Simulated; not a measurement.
# FeO2Cr, a composed functional: a self-consistent calculation at fixed positions

Program: an electronic-structure code (development build), plane waves with its own PAW datasets. The cell is a known structure type with other elements put in, at an estimated volume. It was generated, and needn't be a real material.

## Input

Lengths are in Å, energies in eV and positions fractional. Keys for the starting density, mixing and convergence are left out.

```yaml
crystal:
  lattice:
    - [1.50524497, 2.60715673, 0.0]
    - [-1.50524497, 2.60715673, 0.0]
    - [-1.50524497, 0.86904858, 5.67672428]
  atoms:
    - { symbol: Fe, position: [0.5, 0.0, 0.5] }
    - { symbol: O, position: [0.104, 0.792, 0.312] }
    - { symbol: O, position: [0.896, 0.208, 0.688] }
    - { symbol: Cr, position: [0.0, 0.0, 0.0] }
kpoints:
  mp_grid: { grid: [7, 7, 3], shift: [0.0, 0.5, 0.0] }
magnetization:
  spin_polarized: false
scf:
  occupations: { method: fermi_dirac }
  lower_state_search: "off"
hamiltonian:
  pseudopotentials: { kind: paw }
  xc: { exchange: { rpbe: 0.33, rpw86: 0.67 }, correlation: lyp }
basis:
  ecutwfc: 420
```

## Result

- Free energy: -9038.6109 eV per cell, -2259.6527 eV per atom (its zero depends on the PAW datasets)
- Energy extrapolated to zero smearing: -9038.4878 eV per cell
- Valence electrons: 42
- k-points at the start of the run: 44
- Spin: not polarised

Electrons near each atom are the smooth valence density's integral over a sphere (radii in Å: Fe 1.40, O 0.95, Cr 1.40). The spheres may overlap, only waves up to 11 Å⁻¹ are summed, and the values aren't ionic charges.

| Atom | Electrons |
|---|---|
| Fe 1 | 16.01 |
| O 2 | 5.76 |
| O 3 | 5.76 |
| Cr 4 | 14.12 |

Long-wave Fourier components of the smooth valence density, as its integral over the cell times exp(-iG·r), in electrons:

| h k l | d, Å | Re | Im |
|---|---|---|---|
| 0 0 1 | 5.677 | -6.23 | 0.00 |
| 0 0 2 | 2.838 | 14.0 | 0.00 |
| 0 1 1 | 2.577 | 4.26 | 0.00 |
| 1 0 0 | 2.577 | 4.24 | 0.00 |
| 1 1 0 | 2.577 | 4.24 | 0.00 |
| 0 1 0 | 2.493 | 20.3 | 0.00 |
| 1 0 -1 | 2.493 | 20.3 | 0.00 |
| 1 1 1 | 2.493 | 20.3 | 0.00 |
| 0 1 2 | 2.223 | 10.7 | 0.00 |
| 1 1 -1 | 2.223 | 10.7 | 0.00 |
| 1 0 1 | 2.223 | 10.7 | 0.00 |
| 0 1 -1 | 2.070 | -8.16 | 0.00 |
| 1 0 -2 | 2.070 | -8.17 | 0.00 |
| 1 1 2 | 2.070 | -8.17 | 0.00 |

This state isn't known to be the ground state.
